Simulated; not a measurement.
# ZnLa, PBE: a self-consistent calculation at fixed positions

Program: an electronic-structure code (development build), plane waves with its own PAW datasets. The cell is a known structure type with other elements put in, then strained and with its atoms displaced. It was generated, and needn't be a real material.

## Input

Lengths are in Å, energies in eV and positions fractional. Keys for the starting density, mixing and convergence are left out.

```yaml
crystal:
  lattice:
    - [3.797374, -0.002872, 0.001254]
    - [-0.002872, 3.789752, 0.003521]
    - [0.001254, 0.003521, 3.789097]
  atoms:
    - { symbol: Zn, position: [0.527654, 0.572096, 0.469325] }
    - { symbol: La, position: [0.032489, 0.979686, 0.952287] }
kpoints:
  mp_grid: { grid: [5, 5, 5], shift: [0.5, 0.0, 0.0] }
magnetization:
  spin_polarized: false
scf:
  occupations: { method: fermi_dirac }
  lower_state_search: "off"
hamiltonian:
  pseudopotentials: { kind: paw }
  xc: pbe
basis:
  ecutwfc: 420
```

## Result

- Free energy: -9569.6614 eV per cell, -4784.8307 eV per atom (its zero depends on the PAW datasets)
- Energy extrapolated to zero smearing: -9569.6289 eV per cell
- Valence electrons: 23
- k-points at the start of the run: 63
- Spin: not polarised

Electrons near each atom are the smooth valence density's integral over a sphere (radii in Å: Zn 1.40, La 1.40). The spheres may overlap, only waves up to 11 Å⁻¹ are summed, and the values aren't ionic charges.

| Atom | Electrons |
|---|---|
| Zn 1 | 11.19 |
| La 2 | 8.23 |

Long-wave Fourier components of the smooth valence density, as its integral over the cell times exp(-iG·r), in electrons:

| h k l | d, Å | Re | Im |
|---|---|---|---|
| 1 0 0 | 3.797 | -3.88 | 0.51 |
| 0 1 0 | 3.790 | -3.01 | 4.90 |
| 0 0 1 | 3.789 | -4.00 | -0.17 |
| 1 -1 0 | 2.684 | 10.6 | 1.14 |
| 1 0 1 | 2.683 | 11.0 | 0.45 |
| 0 1 1 | 2.682 | 10.5 | -0.71 |
| 1 0 -1 | 2.681 | 10.1 | -4.35 |
| 1 1 0 | 2.680 | 9.53 | -4.87 |
| 0 1 -1 | 2.677 | 9.42 | -5.29 |
| 1 -1 -1 | 2.191 | -5.12 | -1.78 |
| 1 1 1 | 2.190 | -4.18 | 3.30 |
| 1 -1 1 | 2.190 | -4.03 | -3.15 |
| 1 1 -1 | 2.186 | -2.76 | 4.22 |
| 2 0 0 | 1.899 | 6.78 | -2.53 |

This state isn't known to be the ground state.
